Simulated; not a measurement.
# BrSm, a composed functional: a self-consistent calculation at fixed positions

Program: an electronic-structure code (development build), plane waves with its own PAW datasets. The cell is a known structure type with other elements put in, at an estimated volume. It was generated, and needn't be a real material.

## Input

Lengths are in Å, energies in eV and positions fractional. Keys for the starting density, mixing and convergence are left out.

```yaml
crystal:
  lattice:
    - [3.882159, 0.0, 0.0]
    - [0.0, 3.882159, 0.0]
    - [0.0, 0.0, 3.882159]
  atoms:
    - { symbol: Br, position: [0.0, 0.0, 0.0] }
    - { symbol: Sm, position: [0.5, 0.5, 0.5] }
kpoints:
  mp_grid: { grid: [5, 5, 5], shift: [0.5, 0.5, 0.5] }
magnetization:
  spin_polarized: false
scf:
  occupations: { method: fermi_dirac, width: 0.0159 }
  lower_state_search: "off"
hamiltonian:
  pseudopotentials: { kind: paw }
  xc:
    exchange: { pbe: { weight: 1.0, kappa: 1.043, mu: 0.2721 } }
    correlation: { pbe: { weight: 1.0, beta: 0.0682 } }
basis:
  ecutwfc: 420
```

## Result

- Free energy: -11120.4732 eV per cell, -5560.2366 eV per atom (its zero depends on the PAW datasets)
- Energy extrapolated to zero smearing: -11120.4618 eV per cell
- Valence electrons: 23
- k-points at the start of the run: 10
- Spin: not polarised

Electrons near each atom are the smooth valence density's integral over a sphere (radii in Å: Br 1.40, Sm 1.40). The spheres may overlap, only waves up to 11 Å⁻¹ are summed, and the values aren't ionic charges.

| Atom | Electrons |
|---|---|
| Br 1 | 6.10 |
| Sm 2 | 13.75 |

Long-wave Fourier components of the smooth valence density, as its integral over the cell times exp(-iG·r), in electrons:

| h k l | d, Å | Re | Im |
|---|---|---|---|
| 0 0 1 | 3.882 | -6.64 | 0.00 |
| 0 1 0 | 3.882 | -6.64 | 0.00 |
| 1 0 0 | 3.882 | -6.64 | 0.00 |
| 0 1 1 | 2.745 | 10.4 | 0.00 |
| 0 1 -1 | 2.745 | 10.4 | 0.00 |
| 1 0 1 | 2.745 | 10.4 | 0.00 |
| 1 0 -1 | 2.745 | 10.4 | 0.00 |
| 1 1 0 | 2.745 | 10.4 | 0.00 |
| 1 -1 0 | 2.745 | 10.4 | 0.00 |
| 1 1 1 | 2.241 | -4.88 | 0.00 |
| 1 1 -1 | 2.241 | -4.88 | 0.00 |
| 1 -1 1 | 2.241 | -4.88 | 0.00 |
| 1 -1 -1 | 2.241 | -4.88 | 0.00 |
| 0 0 2 | 1.941 | 5.65 | 0.00 |

A later search on this cell and these settings reached a state 30 meV per atom lower, so the state above isn't the ground state.
